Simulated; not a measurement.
# Se6Li4, a composed functional: a self-consistent calculation at fixed positions

Program: an electronic-structure code (development build), plane waves with its own PAW datasets. The cell is a known structure type with other elements put in, at an estimated volume. It was generated, and needn't be a real material.

## Input

Lengths are in Å, energies in eV and positions fractional. Keys for the starting density, mixing and convergence are left out.

```yaml
crystal:
  lattice:
    - [0.0, 6.559783, 0.0]
    - [5.692293, -3.279892, 0.0]
    - [3.685389, 0.0, -6.109351]
  atoms:
    - { symbol: Se, position: [0.75, 0.3334, 0.0] }
    - { symbol: Se, position: [0.5834, 0.3334, 0.5] }
    - { symbol: Se, position: [0.0833, 0.0, 0.0] }
    - { symbol: Se, position: [0.9167, 0.0, 0.5] }
    - { symbol: Se, position: [0.4166, 0.6666, 0.0] }
    - { symbol: Se, position: [0.25, 0.6666, 0.5] }
    - { symbol: Li, position: [0.4583, 0.0832, 0.875] }
    - { symbol: Li, position: [0.6249, 0.0832, 0.375] }
    - { symbol: Li, position: [0.125, 0.4166, 0.875] }
    - { symbol: Li, position: [0.2916, 0.4166, 0.375] }
kpoints:
  mp_grid: { grid: [2, 2, 2], shift: [0, 0, 0] }
magnetization:
  spin_polarized: false
scf:
  occupations: { method: fermi_dirac }
hamiltonian:
  pseudopotentials: { kind: paw }
  xc:
    exchange: hjs_pbesol
    correlation: pbesol
    exx: { coeff: 0.162, omega: 0.227 }
total_charge: -1
basis:
  ecutwfc: 420
```

## Result

The hybrid ran on the mesh above. Its free energy and density were then corrected to a 4×4×3 mesh, by adding the change that a PBEsol run showed between the two meshes.

- Free energy: -33407.2965 eV per cell, -3340.7296 eV per atom (its zero depends on the PAW datasets)
- Valence electrons: 109
- k-points at the start of the run: 6
- Spin: not polarised

Electrons near each atom are the smooth valence density's integral over a sphere (radii in Å: Se 1.40, Li 1.40). The spheres may overlap, only waves up to 11 Å⁻¹ are summed, and the values aren't ionic charges.

| Atom | Electrons |
|---|---|
| Se 1 | 14.89 |
| Se 2 | 14.89 |
| Se 3 | 14.76 |
| Se 4 | 14.76 |
| Se 5 | 14.90 |
| Se 6 | 14.90 |
| Li 7 | 3.43 |
| Li 8 | 3.43 |
| Li 9 | 3.43 |
| Li 10 | 3.43 |

Long-wave Fourier components of the smooth valence density, as its integral over the cell times exp(-iG·r), in electrons:

| h k l | d, Å | Re | Im |
|---|---|---|---|
| 1 0 0 | 5.442 | -3.10 | -3.02 |
| 1 -1 0 | 5.442 | -3.10 | 3.02 |
| 0 1 0 | 4.874 | -0.12 | -4.76 |
| 1 0 1 | 4.811 | 2.38 | 0.05 |
| 1 -1 -1 | 4.811 | -2.38 | 0.05 |
| 1 0 -1 | 3.583 | -0.02 | -2.09 |
| 1 -1 1 | 3.583 | 0.02 | -2.09 |
| 0 1 2 | 3.538 | 4.15 | 0.02 |
| 1 1 1 | 3.284 | -0.01 | -38.2 |
| 1 -2 -1 | 3.284 | 0.01 | -38.2 |
| 2 -1 0 | 3.280 | 38.3 | 0.00 |
| 1 0 2 | 3.068 | 2.42 | -2.38 |
| 1 -1 -2 | 3.068 | 2.42 | 2.38 |
| 0 0 2 | 3.055 | 65.7 | 7.53 |

This state isn't known to be the ground state.
